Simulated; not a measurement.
# Na4Ni2P4, a composed functional: a self-consistent calculation at fixed positions

Program: an electronic-structure code (development build), plane waves with its own PAW datasets. The cell is a known structure type with other elements put in, then strained and with its atoms displaced. It was generated, and needn't be a real material.

## Input

Lengths are in Å, energies in eV and positions fractional. Keys for the starting density, mixing and convergence are left out.

```yaml
crystal:
  lattice:
    - [6.093828, -0.170466, 0.074846]
    - [3.227825, -6.046749, 0.013772]
    - [-0.065697, -0.019561, -5.05094]
  atoms:
    - { symbol: Na, position: [0.776505, 0.42793, 0.742251] }
    - { symbol: Na, position: [0.239396, 0.553703, 0.262616] }
    - { symbol: Na, position: [0.420354, 0.182227, 0.751669] }
    - { symbol: Na, position: [0.567602, 0.836508, 0.251572] }
    - { symbol: Ni, position: [0.010763, 0.991092, 0.023586] }
    - { symbol: Ni, position: [0.993215, 0.016346, 0.506389] }
    - { symbol: P, position: [0.271975, 0.784449, 0.716856] }
    - { symbol: P, position: [0.707601, 0.213341, 0.256346] }
    - { symbol: P, position: [0.06066, 0.209569, 0.22356] }
    - { symbol: P, position: [0.921094, 0.799318, 0.773737] }
kpoints:
  mp_grid: { grid: [4, 3, 4], shift: [0.0, 0.5, 0.5] }
magnetization:
  spin_polarized: false
scf:
  occupations: { method: fermi_dirac }
  lower_state_search: "off"
hamiltonian:
  pseudopotentials: { kind: paw }
  xc: { exchange: { b88: 0.73, pbe: 0.27 }, correlation: pbe }
basis:
  ecutwfc: 420
```

## Result

- Free energy: -20676.9364 eV per cell, -2067.6936 eV per atom (its zero depends on the PAW datasets)
- Energy extrapolated to zero smearing: -20676.9277 eV per cell
- Valence electrons: 92
- k-points at the start of the run: 24
- Spin: not polarised

Electrons near each atom are the smooth valence density's integral over a sphere (radii in Å: Na 1.40, Ni 1.38, P 1.39). The spheres may overlap, only waves up to 11 Å⁻¹ are summed, and the values aren't ionic charges.

| Atom | Electrons |
|---|---|
| Na 1 | 8.34 |
| Na 2 | 8.36 |
| Na 3 | 8.23 |
| Na 4 | 8.23 |
| Ni 5 | 18.88 |
| Ni 6 | 18.91 |
| P 7 | 5.32 |
| P 8 | 5.28 |
| P 9 | 5.35 |
| P 10 | 5.04 |

Long-wave Fourier components of the smooth valence density, as its integral over the cell times exp(-iG·r), in electrons:

| h k l | d, Å | Re | Im |
|---|---|---|---|
| 0 1 0 | 5.954 | 29.7 | -2.14 |
| 1 1 0 | 5.551 | 30.1 | -0.42 |
| 1 0 0 | 5.294 | 25.5 | -0.74 |
| 0 0 1 | 5.050 | -0.91 | -1.81 |
| 0 1 1 | 3.868 | 8.86 | -0.26 |
| 0 1 -1 | 3.834 | -7.27 | 3.68 |
| 1 1 -1 | 3.772 | -3.65 | 2.07 |
| 1 0 -1 | 3.703 | 5.82 | -0.60 |
| 1 1 1 | 3.700 | 1.45 | -0.70 |
| 1 0 1 | 3.607 | -4.76 | -1.44 |
| 1 2 0 | 3.417 | 20.0 | -2.23 |
| 1 -1 0 | 3.239 | 19.5 | 0.99 |
| 2 1 0 | 3.042 | 49.2 | -2.19 |
| 0 2 0 | 2.977 | 22.6 | 0.81 |

This state isn't known to be the ground state.
